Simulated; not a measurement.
# BiRuCs2Br6, r2SCAN: a self-consistent calculation at fixed positions

Program: an electronic-structure code (development build), plane waves with its own PAW datasets. The cell is a known structure type with other elements put in, then strained and with its atoms displaced. It was generated, and needn't be a real material.

## Input

Lengths are in Å, energies in eV and positions fractional. Keys for the starting density, mixing and convergence are left out.

```yaml
crystal:
  lattice:
    - [-0.100942, 5.540187, 5.62798]
    - [5.379913, -0.013822, 5.54086]
    - [5.387835, 5.460989, -0.021744]
  atoms:
    - { symbol: Bi, position: [0.951135, 0.048372, 0.019506] }
    - { symbol: Ru, position: [0.467344, 0.522472, 0.560143] }
    - { symbol: Cs, position: [0.243983, 0.215336, 0.271133] }
    - { symbol: Cs, position: [0.744455, 0.744821, 0.753692] }
    - { symbol: Br, position: [0.299297, 0.738332, 0.24979] }
    - { symbol: Br, position: [0.215596, 0.745711, 0.755445] }
    - { symbol: Br, position: [0.751575, 0.285082, 0.726784] }
    - { symbol: Br, position: [0.768184, 0.228404, 0.216197] }
    - { symbol: Br, position: [0.258458, 0.244574, 0.741605] }
    - { symbol: Br, position: [0.762712, 0.768807, 0.233911] }
kpoints:
  mp_grid: { grid: [3, 3, 3], shift: [0.5, 0.5, 0.5] }
magnetization:
  spin_polarized: false
scf:
  occupations: { method: methfessel_paxton, width: 0.1837 }
  lower_state_search: "off"
hamiltonian:
  pseudopotentials: { kind: paw }
  xc: r2scan
basis:
  ecutwfc: 500
```

## Result

- Free energy: -46435.5275 eV per cell, -4643.5528 eV per atom (its zero depends on the PAW datasets)
- Energy extrapolated to zero smearing: -46435.5276 eV per cell
- Valence electrons: 91
- k-points at the start of the run: 14
- Spin: not polarised

Electrons near each atom are the smooth valence density's integral over a sphere (radii in Å: Bi 1.40, Ru 1.40, Cs 1.40, Br 1.40). The spheres may overlap, only waves up to 11 Å⁻¹ are summed, and the values aren't ionic charges.

| Atom | Electrons |
|---|---|
| Bi 1 | 13.29 |
| Ru 2 | 14.98 |
| Cs 3 | 6.67 |
| Cs 4 | 6.67 |
| Br 5 | 6.10 |
| Br 6 | 6.27 |
| Br 7 | 6.19 |
| Br 8 | 6.73 |
| Br 9 | 6.11 |
| Br 10 | 6.14 |

Long-wave Fourier components of the smooth valence density, as its integral over the cell times exp(-iG·r), in electrons:

| h k l | d, Å | Re | Im |
|---|---|---|---|
| 1 0 0 | 6.467 | -1.50 | 0.95 |
| 0 0 1 | 6.344 | -0.54 | 3.98 |
| 0 1 0 | 6.333 | -0.97 | -1.20 |
| 1 1 1 | 6.309 | -1.48 | 3.06 |
| 1 1 0 | 5.594 | 23.8 | -1.02 |
| 1 0 1 | 5.507 | 23.7 | 2.93 |
| 0 1 1 | 5.433 | 21.6 | -13.6 |
| 2 1 1 | 3.947 | 22.2 | 7.38 |
| 1 0 -1 | 3.936 | 19.6 | 11.2 |
| 0 1 -1 | 3.902 | 21.6 | 4.91 |
| 1 -1 0 | 3.900 | 20.2 | 9.59 |
| 1 2 1 | 3.860 | 19.9 | -11.1 |
| 1 1 2 | 3.835 | 19.5 | -11.1 |
| 2 1 0 | 3.394 | -2.39 | 0.54 |

This state isn't known to be the ground state.
